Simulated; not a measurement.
# AgCe, a composed functional: a self-consistent calculation at fixed positions

Program: an electronic-structure code (development build), plane waves with its own PAW datasets. The cell matches entry 9008797 of the Crystallography Open Database, at 1.032 times its volume per atom.

## Input

Lengths are in Å, energies in eV and positions fractional. Keys for the starting density, mixing and convergence are left out.

```yaml
crystal:
  lattice:
    - [3.77007432, 0.0, 0.0]
    - [0.0, 3.77007432, 0.0]
    - [0.0, 0.0, 3.77007432]
  atoms:
    - { symbol: Ag, position: [0.0, 0.0, 0.0] }
    - { symbol: Ce, position: [0.5, 0.5, 0.5] }
kpoints:
  mp_grid: { grid: [3, 3, 3], shift: [0, 0, 0] }
magnetization:
  spin_polarized: false
scf:
  occupations: { method: gaussian, width: 0.0517 }
hamiltonian:
  pseudopotentials: { kind: paw }
  xc:
    exchange: pbe
    correlation: pbe
    exx: [{ coeff: 0.345, omega: 0.515 }, { coeff: 0.085 }]
basis:
  ecutwfc: 420
```

## Result

The hybrid ran on the mesh above. Its free energy and density were then corrected to a 5×5×5 mesh, by adding the change that a PBE run showed between the two meshes.

- Free energy: -14173.9314 eV per cell, -7086.9657 eV per atom (its zero depends on the PAW datasets)
- Valence electrons: 31
- Spin: not polarised

Electrons near each atom are the smooth valence density's integral over a sphere (radii in Å: Ag 1.40, Ce 1.40). The spheres may overlap, only waves up to 11 Å⁻¹ are summed, and the values aren't ionic charges.

| Atom | Electrons |
|---|---|
| Ag 1 | 18.14 |
| Ce 2 | 9.17 |

Long-wave Fourier components of the smooth valence density, as its integral over the cell times exp(-iG·r), in electrons:

| h k l | d, Å | Re | Im |
|---|---|---|---|
| 0 0 1 | 3.770 | 8.43 | 0.00 |
| 0 1 0 | 3.770 | 8.46 | 0.00 |
| 1 0 0 | 3.770 | 8.43 | 0.00 |
| 0 1 1 | 2.666 | 15.0 | 0.00 |
| 0 1 -1 | 2.666 | 15.0 | 0.00 |
| 1 0 1 | 2.666 | 15.0 | 0.00 |
| 1 0 -1 | 2.666 | 15.0 | 0.00 |
| 1 1 0 | 2.666 | 15.0 | 0.00 |
| 1 -1 0 | 2.666 | 15.0 | 0.00 |
| 1 1 1 | 2.177 | 7.07 | 0.00 |
| 1 1 -1 | 2.177 | 7.07 | 0.00 |
| 1 -1 1 | 2.177 | 7.07 | 0.00 |
| 1 -1 -1 | 2.177 | 7.07 | 0.00 |
| 0 0 2 | 1.885 | 8.70 | 0.00 |

A later search on this cell and these settings reached a lower state, so the state above isn't the ground state.
